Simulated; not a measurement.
# BTe, a composed functional: a self-consistent calculation at fixed positions

Program: an electronic-structure code (development build), plane waves with its own PAW datasets. The cell is a known structure type with other elements put in, then strained and with its atoms displaced. It was generated, and needn't be a real material.

## Input

Lengths are in Å, energies in eV and positions fractional. Keys for the starting density, mixing and convergence are left out.

```yaml
crystal:
  lattice:
    - [0.010168, 2.476829, 2.456711]
    - [2.487013, 0.025457, 2.441422]
    - [2.506515, 2.481042, 0.005956]
  atoms:
    - { symbol: B, position: [0.004954, 0.003367, 0.005334] }
    - { symbol: Te, position: [0.551315, 0.440233, 0.527294] }
kpoints:
  mp_grid: { grid: [6, 6, 6], shift: [0.5, 0.5, 0.0] }
magnetization:
  spin_polarized: false
scf:
  occupations: { method: fermi_dirac, width: 0.0215 }
  lower_state_search: "off"
hamiltonian:
  pseudopotentials: { kind: paw }
  xc:
    exchange: { pbe: { weight: 1.0, kappa: 1.004, mu: 0.1277 } }
    correlation: { pbe: { weight: 1.0, beta: 0.0707 } }
basis:
  ecutwfc: 420
```

## Result

- Free energy: -7045.8232 eV per cell, -3522.9116 eV per atom (its zero depends on the PAW datasets)
- Energy extrapolated to zero smearing: -7045.8231 eV per cell
- Valence electrons: 19
- k-points at the start of the run: 108
- Spin: not polarised

Electrons near each atom are the smooth valence density's integral over a sphere (radii in Å: B 1.15, Te 1.40). The spheres may overlap, only waves up to 11 Å⁻¹ are summed, and the values aren't ionic charges.

| Atom | Electrons |
|---|---|
| B 1 | 2.70 |
| Te 2 | 14.26 |

Long-wave Fourier components of the smooth valence density, as its integral over the cell times exp(-iG·r), in electrons:

| h k l | d, Å | Re | Im |
|---|---|---|---|
| 1 1 1 | 2.865 | -7.66 | 0.95 |
| 0 0 1 | 2.856 | -7.57 | 1.49 |
| 1 0 0 | 2.850 | -7.22 | 2.79 |
| 0 1 0 | 2.826 | -7.02 | -3.27 |
| 0 1 1 | 2.491 | 8.57 | 1.52 |
| 1 0 1 | 2.466 | 7.70 | -3.70 |
| 1 1 0 | 2.446 | 8.54 | 0.35 |
| 1 1 2 | 1.763 | 4.96 | -1.44 |
| 1 0 -1 | 1.749 | 5.06 | -0.74 |
| 2 1 1 | 1.744 | 4.61 | -2.11 |
| 1 -1 0 | 1.742 | 3.93 | -3.13 |
| 1 2 1 | 1.742 | 4.92 | 1.22 |
| 0 1 -1 | 1.729 | 4.30 | 2.51 |
| 0 1 2 | 1.504 | -3.84 | -0.07 |

This state isn't known to be the ground state.
